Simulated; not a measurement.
# I5Ge3S6, r2SCAN: a self-consistent calculation at fixed positions

Program: an electronic-structure code (development build), plane waves with its own PAW datasets. The cell is a known structure type with other elements put in, then strained and with its atoms displaced. It was generated, and needn't be a real material.

## Input

Lengths are in Å, energies in eV and positions fractional. Keys for the starting density, mixing and convergence are left out.

```yaml
crystal:
  lattice:
    - [0.055832, 4.070286, 0.003155]
    - [8.994412, -1.91309, -0.086965]
    - [-0.303472, 2.020906, -10.960898]
  atoms:
    - { symbol: I, position: [0.00766, 0.957263, 0.002739] }
    - { symbol: I, position: [0.697174, 0.409882, 0.091802] }
    - { symbol: I, position: [0.362199, 0.581059, 0.860376] }
    - { symbol: I, position: [0.25365, 0.710434, 0.223135] }
    - { symbol: I, position: [0.715853, 0.285762, 0.757913] }
    - { symbol: Ge, position: [0.101756, 0.917665, 0.669255] }
    - { symbol: Ge, position: [0.982697, 0.172849, 0.379914] }
    - { symbol: S, position: [0.069786, 0.448871, 0.306961] }
    - { symbol: S, position: [0.913773, 0.531385, 0.656362] }
    - { symbol: Ge, position: [0.474521, 0.471525, 0.537491] }
    - { symbol: S, position: [0.738094, 0.775369, 0.44228] }
    - { symbol: S, position: [0.374739, 0.193109, 0.539511] }
    - { symbol: S, position: [0.369959, 0.082481, 0.184102] }
    - { symbol: S, position: [0.617086, 0.902673, 0.796673] }
kpoints:
  mp_grid: { grid: [5, 2, 2], shift: [0.0, 0.5, 0.5] }
magnetization:
  spin_polarized: false
scf:
  occupations: { method: fermi_dirac }
  lower_state_search: "off"
hamiltonian:
  pseudopotentials: { kind: paw }
  xc: r2scan
basis:
  ecutwfc: 500
```

## Result

- Free energy: -55976.6033 eV per cell, -3998.3288 eV per atom (its zero depends on the PAW datasets)
- Energy extrapolated to zero smearing: -55976.4082 eV per cell
- Valence electrons: 163
- k-points at the start of the run: 10
- Spin: not polarised

Electrons near each atom are the smooth valence density's integral over a sphere (radii in Å: I 1.40, Ge 1.40, S 1.32). The spheres may overlap, only waves up to 11 Å⁻¹ are summed, and the values aren't ionic charges.

| Atom | Electrons |
|---|---|
| I 1 | 14.92 |
| I 2 | 14.92 |
| I 3 | 15.02 |
| I 4 | 14.89 |
| I 5 | 15.01 |
| Ge 6 | 12.61 |
| Ge 7 | 12.44 |
| S 8 | 5.09 |
| S 9 | 5.24 |
| Ge 10 | 12.61 |
| S 11 | 4.92 |
| S 12 | 5.19 |
| S 13 | 4.99 |
| S 14 | 5.24 |

Long-wave Fourier components of the smooth valence density, as its integral over the cell times exp(-iG·r), in electrons:

| h k l | d, Å | Re | Im |
|---|---|---|---|
| 0 0 1 | 10.965 | 2.39 | 8.20 |
| 0 1 0 | 9.018 | -13.3 | -4.07 |
| 0 1 -1 | 7.037 | 0.08 | 10.7 |
| 0 1 1 | 6.896 | 3.96 | 10.7 |
| 0 0 2 | 5.483 | -9.51 | -7.57 |
| 0 1 -2 | 4.728 | 1.54 | -6.70 |
| 0 1 2 | 4.642 | 3.20 | -4.32 |
| 0 2 0 | 4.509 | 13.9 | 11.1 |
| 0 2 -1 | 4.201 | 27.6 | -5.68 |
| 0 2 1 | 4.140 | -1.11 | 20.8 |
| 1 0 0 | 3.933 | 4.48 | -4.44 |
| 1 0 1 | 3.924 | -9.18 | -6.13 |
| 1 -1 1 | 3.886 | -3.23 | 1.11 |
| 1 -1 0 | 3.882 | 5.87 | -7.86 |

This state isn't known to be the ground state.
